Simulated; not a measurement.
# CdS3O6Cs, PBE: a self-consistent calculation at fixed positions

Program: an electronic-structure code (development build), plane waves with its own PAW datasets. The cell is a known structure type with other elements put in, then strained and with its atoms displaced. It was generated, and needn't be a real material.

## Input

Lengths are in Å, energies in eV and positions fractional. Keys for the starting density, mixing and convergence are left out.

```yaml
crystal:
  lattice:
    - [4.073961, 2.288071, 3.323897]
    - [-4.21751, 2.38277, 3.43402]
    - [0.010237, -4.640501, 3.357245]
  atoms:
    - { symbol: Cd, position: [0.993429, 0.000375, 0.990372] }
    - { symbol: S, position: [0.005528, 0.083028, 0.447211] }
    - { symbol: S, position: [0.43742, 0.047966, 0.064876] }
    - { symbol: S, position: [0.074682, 0.467411, 0.034624] }
    - { symbol: O, position: [0.838768, 0.04255, 0.605659] }
    - { symbol: O, position: [0.623373, 0.848576, 0.077453] }
    - { symbol: O, position: [0.057265, 0.58631, 0.838224] }
    - { symbol: O, position: [0.229939, 0.069023, 0.568094] }
    - { symbol: O, position: [0.59721, 0.235649, 0.045363] }
    - { symbol: O, position: [0.090865, 0.594579, 0.234142] }
    - { symbol: Cs, position: [0.519331, 0.541732, 0.520357] }
kpoints:
  mp_grid: { grid: [3, 3, 3], shift: [0.5, 0.5, 0.0] }
magnetization:
  spin_polarized: false
scf:
  occupations: { method: fermi_dirac }
  lower_state_search: "off"
hamiltonian:
  pseudopotentials: { kind: paw }
  xc: pbe
basis:
  ecutwfc: 420
```

## Result

- Free energy: -20028.2204 eV per cell, -1820.7473 eV per atom (its zero depends on the PAW datasets)
- Energy extrapolated to zero smearing: -20028.0746 eV per cell
- Valence electrons: 83
- k-points at the start of the run: 14
- Spin: not polarised

Electrons near each atom are the smooth valence density's integral over a sphere (radii in Å: Cd 1.40, S 1.32, O 0.95, Cs 1.40). The spheres may overlap, only waves up to 11 Å⁻¹ are summed, and the values aren't ionic charges.

| Atom | Electrons |
|---|---|
| Cd 1 | 18.62 |
| S 2 | 8.49 |
| S 3 | 7.30 |
| S 4 | 8.93 |
| O 5 | 6.14 |
| O 6 | 5.74 |
| O 7 | 6.12 |
| O 8 | 5.88 |
| O 9 | 5.93 |
| O 10 | 6.02 |
| Cs 11 | 6.69 |

Long-wave Fourier components of the smooth valence density, as its integral over the cell times exp(-iG·r), in electrons:

| h k l | d, Å | Re | Im |
|---|---|---|---|
| 0 1 0 | 5.937 | 20.3 | -1.91 |
| 1 0 0 | 5.733 | 20.5 | -1.21 |
| 0 0 1 | 5.726 | 19.8 | -1.78 |
| 0 1 1 | 4.148 | 10.9 | 4.80 |
| 1 -1 0 | 4.144 | 9.79 | 3.64 |
| 1 1 0 | 4.105 | 10.7 | 8.16 |
| 0 1 -1 | 4.096 | 7.90 | -0.46 |
| 1 0 1 | 4.088 | 9.70 | 7.68 |
| 1 0 -1 | 4.016 | 10.3 | -0.93 |
| 1 1 1 | 3.371 | -0.23 | 15.5 |
| 1 -1 1 | 3.363 | -3.54 | 4.07 |
| 1 -1 -1 | 3.351 | -4.95 | -5.72 |
| 1 1 -1 | 3.303 | -2.83 | 6.15 |
| 0 2 0 | 2.969 | 25.8 | -14.2 |

This state isn't known to be the ground state.
